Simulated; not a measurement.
# Eu2As2Mn2F2, r2SCAN: a self-consistent calculation at fixed positions

Program: an electronic-structure code (development build), plane waves with its own PAW datasets. The cell is strained, with displaced atoms. It was generated, and needn't be a real material.

## Input

Lengths are in Å, energies in eV and positions fractional. Keys for the starting density, mixing and convergence are left out.

```yaml
crystal:
  lattice:
    - [4.119319, 0.022637, 0.035506]
    - [0.022637, 4.098219, -0.011976]
    - [0.07824, -0.026391, 9.04924]
  atoms:
    - { symbol: Eu, position: [0.502459, 0.952893, 0.318993], spin: 7.0 }
    - { symbol: Eu, position: [0.031722, 0.432087, 0.665849], spin: 7.0 }
    - { symbol: As, position: [0.001254, 0.522175, 0.172312] }
    - { symbol: As, position: [0.496261, 0.981962, 0.833384] }
    - { symbol: Mn, position: [0.933731, 0.046842, 0.004206], spin: 4.5 }
    - { symbol: Mn, position: [0.519797, 0.487761, 0.000639], spin: 4.5 }
    - { symbol: F, position: [0.548985, 0.413711, 0.500112] }
    - { symbol: F, position: [0.031272, 0.008689, 0.50543] }
kpoints:
  mp_grid: { grid: [5, 5, 2], shift: [0.5, 0.5, 0.5] }
magnetization:
  spin_polarized: true
scf:
  occupations: { method: fermi_dirac }
hamiltonian:
  pseudopotentials: { kind: paw }
  xc: r2scan
basis:
  ecutwfc: 500
```

## Result

- Free energy: -36727.8545 eV per cell, -4590.9818 eV per atom (its zero depends on the PAW datasets)
- Energy extrapolated to zero smearing: -36727.7910 eV per cell
- Valence electrons: 108
- k-points at the start of the run: 25
- Spin: collinear
- Total spin moment of the cell: about 13.8 μB

Electrons near each atom are the smooth valence density's integral over a sphere (radii in Å: Eu 1.40, As 1.40, Mn 1.40, F 0.96). The spheres may overlap, only waves up to 11 Å⁻¹ are summed, and the values aren't ionic charges. The spin moments are the program's own, from other spheres that don't overlap.

| Atom | Electrons | Spin moment, μB |
|---|---|---|
| Eu 1 | 14.75 | 6.67 |
| Eu 2 | 14.77 | 6.53 |
| As 3 | 14.34 | -0.02 |
| As 4 | 14.33 | -0.01 |
| Mn 5 | 14.34 | 3.73 |
| Mn 6 | 14.33 | -3.72 |
| F 7 | 6.73 | -0.01 |
| F 8 | 6.74 | -0.02 |

Long-wave Fourier components of the smooth valence density, as its integral over the cell times exp(-iG·r), in electrons:

| h k l | d, Å | Re | Im |
|---|---|---|---|
| 0 0 1 | 9.048 | 14.2 | -1.13 |
| 0 0 2 | 4.524 | 9.89 | -2.13 |
| 1 0 0 | 4.119 | -1.03 | 4.52 |
| 0 1 0 | 4.098 | 0.99 | -6.48 |
| 1 0 1 | 3.773 | 0.16 | 6.42 |
| 0 1 -1 | 3.741 | -7.70 | 0.63 |
| 0 1 1 | 3.725 | 7.07 | 2.56 |
| 1 0 -1 | 3.724 | -4.77 | 6.46 |
| 1 0 2 | 3.072 | -1.23 | -27.0 |
| 0 1 -2 | 3.046 | 5.01 | -39.7 |
| 0 1 2 | 3.028 | -6.48 | 22.9 |
| 1 0 -2 | 3.020 | 1.80 | 41.0 |
| 0 0 3 | 3.016 | 8.65 | 3.50 |
| 1 1 0 | 2.921 | -7.29 | -4.02 |

This state isn't known to be the ground state.
